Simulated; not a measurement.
# NaO2Cu, r2SCAN0: a self-consistent calculation at fixed positions

Program: an electronic-structure code (development build), plane waves with its own PAW datasets. The cell matches entry 1529687 of the Crystallography Open Database, at 1.036 times its volume per atom.

## Input

Lengths are in Å, energies in eV and positions fractional. Keys for the starting density, mixing and convergence are left out.

```yaml
crystal:
  lattice:
    - [0.0, 2.779971, 0.0]
    - [3.213248, -1.389986, 0.0]
    - [-0.054418, 1.389986, -5.305936]
  atoms:
    - { symbol: Na, position: [0.5, 0.5, 0.5] }
    - { symbol: O, position: [0.3334, 0.8895, 0.2227] }
    - { symbol: O, position: [0.6666, 0.1105, 0.7773] }
    - { symbol: Cu, position: [0.0, 0.0, 0.0], spin: 1.0 }
kpoints:
  mp_grid: { grid: [4, 3, 2], shift: [0, 0, 0] }
magnetization:
  spin_polarized: true
scf:
  occupations: { method: fermi_dirac }
hamiltonian:
  pseudopotentials: { kind: paw }
  xc: r2scan0
basis:
  ecutwfc: 500
```

## Result

The hybrid ran on the mesh above. Its free energy and density were then corrected to a 7×6×4 mesh, by adding the change that an r2SCAN run showed between the two meshes.

- Free energy: -9252.7183 eV per cell, -2313.1796 eV per atom (its zero depends on the PAW datasets)
- Valence electrons: 40
- k-points at the start of the run: 14
- Spin: collinear, with every site's spin moment under 0.01 μB

Electrons near each atom are the smooth valence density's integral over a sphere (radii in Å: Na 1.40, O 0.95, Cu 1.40). The spheres may overlap, only waves up to 11 Å⁻¹ are summed, and the values aren't ionic charges.

| Atom | Electrons |
|---|---|
| Na 1 | 8.42 |
| O 2 | 5.67 |
| O 3 | 5.67 |
| Cu 4 | 19.53 |

Long-wave Fourier components of the smooth valence density, as its integral over the cell times exp(-iG·r), in electrons:

| h k l | d, Å | Re | Im |
|---|---|---|---|
| 0 0 1 | 5.306 | 11.0 | 0.00 |
| 0 1 0 | 3.213 | 15.1 | 0.00 |
| 0 1 -1 | 2.761 | 16.0 | 0.00 |
| 0 1 1 | 2.736 | 26.5 | 0.00 |
| 0 0 2 | 2.653 | 12.1 | 0.00 |
| 1 0 0 | 2.483 | 3.06 | 0.00 |
| 1 -1 1 | 2.483 | 3.06 | 0.00 |
| 1 0 1 | 2.478 | 11.9 | 0.00 |
| 1 -1 0 | 2.478 | 11.9 | 0.00 |
| 1 0 -1 | 2.073 | 22.1 | 0.00 |
| 1 -1 2 | 2.073 | 22.1 | 0.00 |
| 1 -1 -1 | 2.065 | 7.32 | 0.00 |
| 1 0 2 | 2.065 | 7.32 | 0.00 |
| 0 1 -2 | 2.056 | 0.32 | 0.00 |

This state isn't known to be the ground state.
